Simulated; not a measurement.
# Au4Ba2P8, r2SCAN: a self-consistent calculation at fixed positions

Program: an electronic-structure code (development build), plane waves with its own PAW datasets. The cell is strained, with displaced atoms. It was generated, and needn't be a real material.

## Input

Lengths are in Å, energies in eV and positions fractional. Keys for the starting density, mixing and convergence are left out.

```yaml
crystal:
  lattice:
    - [-3.297294, 4.538604, 0.018798]
    - [3.216473, -0.013093, 10.953217]
    - [3.287586, 4.531468, -0.026531]
  atoms:
    - { symbol: Au, position: [0.299359, 0.583462, 0.956594] }
    - { symbol: Au, position: [0.954157, 0.922679, 0.298089] }
    - { symbol: Au, position: [0.713, 0.40934, 0.044408] }
    - { symbol: Au, position: [0.057856, 0.071977, 0.702738] }
    - { symbol: Ba, position: [0.107491, 0.251849, 0.132321] }
    - { symbol: Ba, position: [0.863042, 0.757376, 0.874681] }
    - { symbol: P, position: [0.116708, 0.58587, 0.398327] }
    - { symbol: P, position: [0.454585, 0.597202, 0.511857] }
    - { symbol: P, position: [0.50133, 0.89905, 0.469574] }
    - { symbol: P, position: [0.40752, 0.899512, 0.118093] }
    - { symbol: P, position: [0.86364, 0.409995, 0.618609] }
    - { symbol: P, position: [0.528417, 0.404091, 0.469197] }
    - { symbol: P, position: [0.48945, 0.086427, 0.495771] }
    - { symbol: P, position: [0.596441, 0.109462, 0.85287] }
kpoints:
  mp_grid: { grid: [4, 2, 4], shift: [0.5, 0.5, 0.0] }
magnetization:
  spin_polarized: false
scf:
  occupations: { method: fermi_dirac, width: 0.0408 }
  lower_state_search: "off"
hamiltonian:
  pseudopotentials: { kind: paw }
  xc: r2scan
basis:
  ecutwfc: 500
```

## Result

- Free energy: -70663.3602 eV per cell, -5047.3829 eV per atom (its zero depends on the PAW datasets)
- Energy extrapolated to zero smearing: -70663.3602 eV per cell
- Valence electrons: 136
- k-points at the start of the run: 16
- Spin: not polarised

Electrons near each atom are the smooth valence density's integral over a sphere (radii in Å: Au 1.40, Ba 1.40, P 1.39). The spheres may overlap, only waves up to 11 Å⁻¹ are summed, and the values aren't ionic charges.

| Atom | Electrons |
|---|---|
| Au 1 | 18.01 |
| Au 2 | 17.95 |
| Au 3 | 18.13 |
| Au 4 | 17.95 |
| Ba 5 | 7.31 |
| Ba 6 | 7.31 |
| P 7 | 4.86 |
| P 8 | 4.76 |
| P 9 | 4.84 |
| P 10 | 4.56 |
| P 11 | 4.89 |
| P 12 | 4.74 |
| P 13 | 4.81 |
| P 14 | 4.41 |

Long-wave Fourier components of the smooth valence density, as its integral over the cell times exp(-iG·r), in electrons:

| h k l | d, Å | Re | Im |
|---|---|---|---|
| 0 1 0 | 10.975 | 1.23 | -0.09 |
| 0 2 0 | 5.487 | 31.0 | 2.34 |
| 1 0 0 | 5.195 | 16.1 | -0.13 |
| 0 0 1 | 5.188 | 15.5 | -0.73 |
| 1 -1 0 | 5.171 | 17.1 | -0.14 |
| 0 1 1 | 5.159 | -20.8 | -0.44 |
| 1 0 1 | 4.535 | 0.91 | 1.00 |
| 1 1 0 | 4.331 | 32.3 | -1.40 |
| 0 1 -1 | 4.330 | -30.3 | -0.90 |
| 1 -2 0 | 4.290 | 36.7 | -4.64 |
| 0 2 1 | 4.280 | 26.7 | 1.93 |
| 1 -1 1 | 4.194 | -15.1 | 2.33 |
| 1 1 1 | 4.189 | 17.3 | -0.92 |
| 0 3 0 | 3.658 | 4.62 | 0.45 |

This state isn't known to be the ground state.
